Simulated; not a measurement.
# Co2Sn2Au2, PBE: a self-consistent calculation at fixed positions

Program: an electronic-structure code (development build), plane waves with its own PAW datasets. The cell is a known structure type with other elements put in, at an estimated volume. It was generated, and needn't be a real material.

## Input

Lengths are in Å, energies in eV and positions fractional. Keys for the starting density, mixing and convergence are left out.

```yaml
crystal:
  lattice:
    - [2.137956, 3.703046, 0.0]
    - [-2.137956, 3.703046, 0.0]
    - [0.0, 0.0, 6.979678]
  atoms:
    - { symbol: Co, position: [0.0, 0.0, 0.02326] }
    - { symbol: Co, position: [0.0, 0.0, 0.52326] }
    - { symbol: Sn, position: [0.6667, 0.6666, 0.8014] }
    - { symbol: Sn, position: [0.3334, 0.3333, 0.3014] }
    - { symbol: Au, position: [0.6667, 0.6666, 0.22] }
    - { symbol: Au, position: [0.3334, 0.3333, 0.72] }
kpoints:
  mp_grid: { grid: [5, 5, 3], shift: [0.0, 0.0, 0.5] }
magnetization:
  spin_polarized: false
scf:
  occupations: { method: fermi_dirac }
  lower_state_search: "off"
hamiltonian:
  pseudopotentials: { kind: paw }
  xc: pbe
basis:
  ecutwfc: 420
```

## Result

- Free energy: -48596.5218 eV per cell, -8099.4203 eV per atom (its zero depends on the PAW datasets)
- Energy extrapolated to zero smearing: -48596.4068 eV per cell
- Valence electrons: 100
- k-points at the start of the run: 24
- Spin: not polarised

Electrons near each atom are the smooth valence density's integral over a sphere (radii in Å: Co 1.39, Sn 1.40, Au 1.40). The spheres may overlap, only waves up to 11 Å⁻¹ are summed, and the values aren't ionic charges.

| Atom | Electrons |
|---|---|
| Co 1 | 16.25 |
| Co 2 | 16.25 |
| Sn 3 | 12.47 |
| Sn 4 | 12.47 |
| Au 5 | 18.09 |
| Au 6 | 18.09 |

Long-wave Fourier components of the smooth valence density, as its integral over the cell times exp(-iG·r), in electrons:

| h k l | d, Å | Re | Im |
|---|---|---|---|
| 0 1 0 | 3.703 | 4.44 | -0.01 |
| 1 0 0 | 3.703 | 4.44 | 0.01 |
| 1 1 0 | 3.703 | 4.45 | 0.00 |
| 0 0 2 | 3.490 | -13.1 | -6.45 |
| 1 0 1 | 3.271 | 7.05 | 8.85 |
| 1 0 -1 | 3.271 | -7.05 | 8.85 |
| 0 1 1 | 3.271 | 7.05 | 8.85 |
| 0 1 -1 | 3.271 | -7.05 | 8.85 |
| 1 1 1 | 3.271 | -7.05 | -8.85 |
| 1 1 -1 | 3.271 | 7.05 | -8.85 |
| 0 1 2 | 2.540 | 36.6 | -7.17 |
| 0 1 -2 | 2.540 | 36.6 | 7.18 |
| 1 0 2 | 2.540 | 36.6 | -7.18 |
| 1 0 -2 | 2.540 | 36.6 | 7.17 |

This state isn't known to be the ground state.
